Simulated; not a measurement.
# SnMg2, RPBE: a self-consistent calculation at fixed positions

Program: an electronic-structure code (development build), plane waves with its own PAW datasets. The cell matches entry 1537878 of the Crystallography Open Database, at 0.996 times its volume per atom.

## Input

Lengths are in Å, energies in eV and positions fractional. Keys for the starting density, mixing and convergence are left out.

```yaml
crystal:
  lattice:
    - [0.0, 3.37542, 3.37542]
    - [3.37542, 0.0, 3.37542]
    - [3.37542, 3.37542, 0.0]
  atoms:
    - { symbol: Sn, position: [0.0, 0.0, 0.0] }
    - { symbol: Mg, position: [0.25, 0.25, 0.25] }
    - { symbol: Mg, position: [0.75, 0.75, 0.75] }
kpoints:
  mp_grid: { grid: [5, 5, 5], shift: [0.0, 0.0, 0.0] }
magnetization:
  spin_polarized: false
scf:
  occupations: { method: fermi_dirac, width: 0.0494 }
  lower_state_search: "off"
hamiltonian:
  pseudopotentials: { kind: paw }
  xc: rpbe
basis:
  ecutwfc: 420
```

## Result

- Free energy: -9886.4665 eV per cell, -3295.4888 eV per atom (its zero depends on the PAW datasets)
- Energy extrapolated to zero smearing: -9886.4641 eV per cell
- Valence electrons: 34
- k-points at the start of the run: 10
- Spin: not polarised

Electrons near each atom are the smooth valence density's integral over a sphere (radii in Å: Sn 1.40, Mg 1.40). The spheres may overlap, only waves up to 11 Å⁻¹ are summed, and the values aren't ionic charges.

| Atom | Electrons |
|---|---|
| Sn 1 | 12.46 |
| Mg 2 | 8.85 |
| Mg 3 | 8.85 |

Long-wave Fourier components of the smooth valence density, as its integral over the cell times exp(-iG·r), in electrons:

| h k l | d, Å | Re | Im |
|---|---|---|---|
| 0 1 0 | 3.898 | 9.99 | 0.00 |
| 1 0 0 | 3.898 | 9.99 | 0.00 |
| 1 1 1 | 3.898 | 9.99 | 0.00 |
| 0 0 1 | 3.898 | 9.99 | 0.00 |
| 0 1 1 | 3.375 | -5.78 | 0.00 |
| 1 0 1 | 3.375 | -5.78 | 0.00 |
| 1 1 0 | 3.375 | -5.78 | 0.00 |
| 1 2 1 | 2.387 | 19.1 | 0.00 |
| 2 1 1 | 2.387 | 19.1 | 0.00 |
| 0 1 -1 | 2.387 | 19.1 | 0.00 |
| 1 0 -1 | 2.387 | 19.1 | 0.00 |
| 1 1 2 | 2.387 | 19.1 | 0.00 |
| 1 -1 0 | 2.387 | 19.1 | 0.00 |
| 0 2 1 | 2.035 | 5.21 | 0.00 |

This state isn't known to be the ground state.
